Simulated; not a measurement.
# Cl10Pa2, r2SCAN: a self-consistent calculation at fixed positions

Program: an electronic-structure code (development build), plane waves with its own PAW datasets. The cell is strained, with displaced atoms. It was generated, and needn't be a real material.

## Input

Lengths are in Å, energies in eV and positions fractional. Keys for the starting density, mixing and convergence are left out.

```yaml
crystal:
  lattice:
    - [4.042147, 5.550063, 0.216621]
    - [3.859059, -5.421499, -0.151149]
    - [2.134677, -0.225348, -8.337545]
  atoms:
    - { symbol: Cl, position: [0.285514, 0.70592, 0.750072] }
    - { symbol: Cl, position: [0.706267, 0.282682, 0.249467] }
    - { symbol: Cl, position: [0.382803, 0.249264, 0.669948] }
    - { symbol: Cl, position: [0.747974, 0.618355, 0.847028] }
    - { symbol: Cl, position: [0.615653, 0.749053, 0.327821] }
    - { symbol: Cl, position: [0.265383, 0.386737, 0.153932] }
    - { symbol: Cl, position: [0.138265, 0.87579, 0.45513] }
    - { symbol: Cl, position: [0.135936, 0.882151, 0.060014] }
    - { symbol: Cl, position: [0.890445, 0.154002, 0.551049] }
    - { symbol: Cl, position: [0.855039, 0.125231, 0.938831] }
    - { symbol: Pa, position: [0.073582, 0.922208, 0.749414] }
    - { symbol: Pa, position: [0.927481, 0.06402, 0.255764] }
kpoints:
  mp_grid: { grid: [3, 3, 2], shift: [0.0, 0.5, 0.5] }
magnetization:
  spin_polarized: false
scf:
  occupations: { method: fermi_dirac, width: 0.0234 }
  lower_state_search: "off"
hamiltonian:
  pseudopotentials: { kind: paw }
  xc: r2scan
basis:
  ecutwfc: 500
```

## Result

- Free energy: -38174.9842 eV per cell, -3181.2487 eV per atom (its zero depends on the PAW datasets)
- Energy extrapolated to zero smearing: -38174.9842 eV per cell
- Valence electrons: 96
- k-points at the start of the run: 9
- Spin: not polarised

Electrons near each atom are the smooth valence density's integral over a sphere (radii in Å: Cl 1.28, Pa 1.40). The spheres may overlap, only waves up to 11 Å⁻¹ are summed, and the values aren't ionic charges.

| Atom | Electrons |
|---|---|
| Cl 1 | 6.34 |
| Cl 2 | 6.29 |
| Cl 3 | 6.27 |
| Cl 4 | 6.27 |
| Cl 5 | 6.28 |
| Cl 6 | 6.21 |
| Cl 7 | 6.31 |
| Cl 8 | 6.26 |
| Cl 9 | 6.27 |
| Cl 10 | 6.23 |
| Pa 11 | 9.81 |
| Pa 12 | 9.71 |

Long-wave Fourier components of the smooth valence density, as its integral over the cell times exp(-iG·r), in electrons:

| h k l | d, Å | Re | Im |
|---|---|---|---|
| 0 0 1 | 8.342 | 0.55 | 0.24 |
| 1 0 0 | 6.425 | 21.3 | -0.71 |
| 0 1 0 | 6.143 | 21.8 | -0.22 |
| 0 1 1 | 5.599 | -14.2 | 0.05 |
| 1 0 1 | 5.552 | 13.2 | 1.97 |
| 1 -1 0 | 5.475 | 14.8 | -0.65 |
| 1 0 -1 | 4.727 | -7.49 | -0.10 |
| 1 -1 -1 | 4.719 | -13.1 | 0.71 |
| 0 1 -1 | 4.479 | 4.24 | 1.21 |
| 1 -1 1 | 4.448 | 13.9 | -1.14 |
| 0 0 2 | 4.171 | -17.7 | 0.09 |
| 0 1 2 | 3.891 | -10.6 | -0.41 |
| 1 1 1 | 3.853 | -0.66 | 1.62 |
| 1 1 0 | 3.832 | 28.1 | -0.19 |

This state isn't known to be the ground state.
